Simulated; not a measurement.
# Na2GeAl2, LDA: a self-consistent calculation at fixed positions

Program: an electronic-structure code (development build), plane waves with its own PAW datasets. The cell is a crystal's, with a point defect. It was generated, and needn't be a real material.

## Input

Lengths are in Å, energies in eV and positions fractional. Keys for the starting density, mixing and convergence are left out.

```yaml
crystal:
  lattice:
    - [4.198182, -0.057829, 0.011063]
    - [-0.057829, 4.186792, 0.088069]
    - [0.019732, 0.157082, 7.35322]
  atoms:
    - { symbol: Na, position: [0.166819, 0.246468, 0.621412] }
    - { symbol: Na, position: [0.705068, 0.703729, 0.326279] }
    - { symbol: Ge, position: [0.785355, 0.791968, 0.807841] }
    - { symbol: Al, position: [0.783147, 0.252639, 0.017113] }
    - { symbol: Al, position: [0.265172, 0.745735, 0.996829] }
kpoints:
  mp_grid: { grid: [4, 4, 3], shift: [0.5, 0.5, 0.5] }
magnetization:
  spin_polarized: false
scf:
  occupations: { method: gaussian, width: 0.0341 }
  lower_state_search: "off"
hamiltonian:
  pseudopotentials: { kind: paw }
  xc: lda
basis:
  ecutwfc: 420
```

## Result

- Free energy: -8174.1912 eV per cell, -1634.8382 eV per atom (its zero depends on the PAW datasets)
- Energy extrapolated to zero smearing: -8174.1912 eV per cell
- Valence electrons: 38
- k-points at the start of the run: 24
- Spin: not polarised

Electrons near each atom are the smooth valence density's integral over a sphere (radii in Å: Na 1.40, Ge 1.40, Al 1.40). The spheres may overlap, only waves up to 11 Å⁻¹ are summed, and the values aren't ionic charges.

| Atom | Electrons |
|---|---|
| Na 1 | 8.26 |
| Na 2 | 8.28 |
| Ge 3 | 13.07 |
| Al 4 | 1.98 |
| Al 5 | 2.01 |

Long-wave Fourier components of the smooth valence density, as its integral over the cell times exp(-iG·r), in electrons:

| h k l | d, Å | Re | Im |
|---|---|---|---|
| 0 0 1 | 7.348 | -0.66 | 10.3 |
| 1 0 0 | 4.197 | 4.33 | 11.8 |
| 0 1 0 | 4.183 | 0.98 | 10.7 |
| 0 1 1 | 3.703 | 2.85 | 10.3 |
| 0 0 2 | 3.674 | -10.2 | 5.51 |
| 1 0 1 | 3.654 | -0.08 | 11.4 |
| 1 0 -1 | 3.635 | -1.35 | -1.46 |
| 0 1 -1 | 3.571 | 0.61 | 1.09 |
| 1 -1 0 | 3.005 | 21.2 | 3.69 |
| 1 1 0 | 2.922 | -18.7 | -2.62 |
| 0 1 2 | 2.821 | -18.4 | -10.5 |
| 1 -1 -1 | 2.807 | -1.87 | -8.88 |
| 1 0 2 | 2.773 | -16.8 | -13.8 |
| 1 -1 1 | 2.756 | -6.84 | 4.85 |

This state isn't known to be the ground state.
